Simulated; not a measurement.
# Pb2Pt12, a composed functional: a self-consistent calculation at fixed positions

Program: an electronic-structure code (development build), plane waves with its own PAW datasets. The cell is a known structure type with other elements put in, then strained and with its atoms displaced. It was generated, and needn't be a real material.

## Input

Lengths are in Å, energies in eV and positions fractional. Keys for the starting density, mixing and convergence are left out.

```yaml
crystal:
  lattice:
    - [6.875814, -0.033213, 0.086514]
    - [-3.22084, 6.555438, -0.119196]
    - [-1.931633, -1.80653, 5.478061]
  atoms:
    - { symbol: Pb, position: [0.737403, 0.863872, 0.145594] }
    - { symbol: Pb, position: [0.245305, 0.142219, 0.851584] }
    - { symbol: Pt, position: [0.998854, 0.503325, 0.505257] }
    - { symbol: Pt, position: [0.501929, 0.989422, 0.503481] }
    - { symbol: Pt, position: [0.982626, 0.495912, 0.992392] }
    - { symbol: Pt, position: [0.511662, 0.511239, 0.508714] }
    - { symbol: Pt, position: [0.6005, 0.286448, 0.357713] }
    - { symbol: Pt, position: [0.402571, 0.709117, 0.651716] }
    - { symbol: Pt, position: [0.343552, 0.496444, 0.129429] }
    - { symbol: Pt, position: [0.669559, 0.496865, 0.877361] }
    - { symbol: Pt, position: [0.147009, 0.84058, 0.164112] }
    - { symbol: Pt, position: [0.835388, 0.137168, 0.821995] }
    - { symbol: Pt, position: [0.130415, 0.270366, 0.488651] }
    - { symbol: Pt, position: [0.860615, 0.720167, 0.51242] }
kpoints:
  mp_grid: { grid: [3, 3, 4], shift: [0.5, 0.0, 0.5] }
magnetization:
  spin_polarized: false
scf:
  occupations: { method: fermi_dirac }
  lower_state_search: "off"
hamiltonian:
  pseudopotentials: { kind: paw }
  xc: { exchange: r2scan, correlation: pbesol }
basis:
  ecutwfc: 500
```

## Result

- Free energy: -174449.0931 eV per cell, -12460.6495 eV per atom (its zero depends on the PAW datasets)
- Energy extrapolated to zero smearing: -174448.9066 eV per cell
- Valence electrons: 244
- k-points at the start of the run: 18
- Spin: not polarised

Electrons near each atom are the smooth valence density's integral over a sphere (radii in Å: Pb 1.40, Pt 1.40). The spheres may overlap, only waves up to 11 Å⁻¹ are summed, and the values aren't ionic charges.

| Atom | Electrons |
|---|---|
| Pb 1 | 12.17 |
| Pb 2 | 12.24 |
| Pt 3 | 18.15 |
| Pt 4 | 18.02 |
| Pt 5 | 18.43 |
| Pt 6 | 19.26 |
| Pt 7 | 17.84 |
| Pt 8 | 18.06 |
| Pt 9 | 17.60 |
| Pt 10 | 18.03 |
| Pt 11 | 17.53 |
| Pt 12 | 17.61 |
| Pt 13 | 17.50 |
| Pt 14 | 17.79 |

Long-wave Fourier components of the smooth valence density, as its integral over the cell times exp(-iG·r), in electrons:

| h k l | d, Å | Re | Im |
|---|---|---|---|
| 0 1 0 | 6.186 | -41.9 | 2.18 |
| 1 -1 0 | 5.965 | 0.30 | 0.10 |
| 1 0 0 | 5.602 | -3.99 | 5.46 |
| 0 0 1 | 5.480 | -29.9 | 3.32 |
| 1 0 -1 | 5.120 | 31.8 | -1.00 |
| 0 1 -1 | 4.983 | -4.13 | -0.69 |
| 1 -1 -1 | 4.322 | 18.0 | -1.94 |
| 1 -1 1 | 3.800 | -10.8 | -2.91 |
| 1 1 -1 | 3.651 | -12.6 | 2.43 |
| 1 -2 0 | 3.613 | -16.4 | 6.80 |
| 0 1 1 | 3.567 | 10.9 | -0.68 |
| 1 1 0 | 3.373 | -2.89 | -2.61 |
| 1 0 1 | 3.293 | 7.80 | 0.11 |
| 2 -1 -1 | 3.293 | -44.9 | -4.75 |

This state isn't known to be the ground state.
